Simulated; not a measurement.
# S2Ag2Cu2, PBE: a self-consistent calculation at fixed positions

Program: an electronic-structure code (development build), plane waves with its own PAW datasets. The cell is strained, with displaced atoms. It was generated, and needn't be a real material.

## Input

Lengths are in Å, energies in eV and positions fractional. Keys for the starting density, mixing and convergence are left out.

```yaml
crystal:
  lattice:
    - [1.972773, 3.241831, -0.000433]
    - [1.979347, -3.245838, 0.003935]
    - [-0.006893, 0.00524, -7.778079]
  atoms:
    - { symbol: S, position: [0.819043, 0.2065, 0.729694] }
    - { symbol: S, position: [0.222427, 0.807011, 0.245192] }
    - { symbol: Ag, position: [0.971216, 0.967532, 0.01382] }
    - { symbol: Ag, position: [0.029281, 0.014953, 0.50003] }
    - { symbol: Cu, position: [0.465178, 0.547293, 0.746122] }
    - { symbol: Cu, position: [0.558743, 0.486169, 0.254037] }
kpoints:
  mp_grid: { grid: [5, 5, 3], shift: [0.0, 0.5, 0.0] }
magnetization:
  spin_polarized: false
scf:
  occupations: { method: fermi_dirac }
  lower_state_search: "off"
hamiltonian:
  pseudopotentials: { kind: paw }
  xc: pbe
basis:
  ecutwfc: 420
```

## Result

- Free energy: -30235.4432 eV per cell, -5039.2405 eV per atom (its zero depends on the PAW datasets)
- Energy extrapolated to zero smearing: -30235.4408 eV per cell
- Valence electrons: 88
- k-points at the start of the run: 38
- Spin: not polarised

Electrons near each atom are the smooth valence density's integral over a sphere (radii in Å: S 1.32, Ag 1.40, Cu 1.40). The spheres may overlap, only waves up to 11 Å⁻¹ are summed, and the values aren't ionic charges.

| Atom | Electrons |
|---|---|
| S 1 | 5.71 |
| S 2 | 5.77 |
| Ag 3 | 18.17 |
| Ag 4 | 18.29 |
| Cu 5 | 18.89 |
| Cu 6 | 18.98 |

Long-wave Fourier components of the smooth valence density, as the integral over the cell of the density times exp(-iG·r), in electrons:

| h k l | d, Å | Re | Im |
|---|---|---|---|
| 0 0 1 | 7.778 | -1.48 | -1.57 |
| 0 0 2 | 3.889 | -10.1 | -3.67 |
| 0 1 0 | 3.378 | -1.00 | 4.57 |
| 1 0 0 | 3.372 | -0.54 | 1.91 |
| 1 -1 0 | 3.244 | 48.4 | -0.28 |
| 0 1 -1 | 3.101 | 0.56 | 4.91 |
| 0 1 1 | 3.096 | 0.23 | 3.44 |
| 1 0 -1 | 3.095 | -3.03 | 5.27 |
| 1 0 1 | 3.093 | 4.10 | 3.13 |
| 1 -1 1 | 2.995 | -17.0 | -0.69 |
| 1 -1 -1 | 2.993 | 16.1 | 1.77 |
| 0 0 3 | 2.593 | 2.19 | -2.77 |
| 0 1 -2 | 2.553 | 46.4 | 0.51 |
| 1 0 -2 | 2.549 | 45.7 | 0.31 |

This state isn't known to be the ground state.
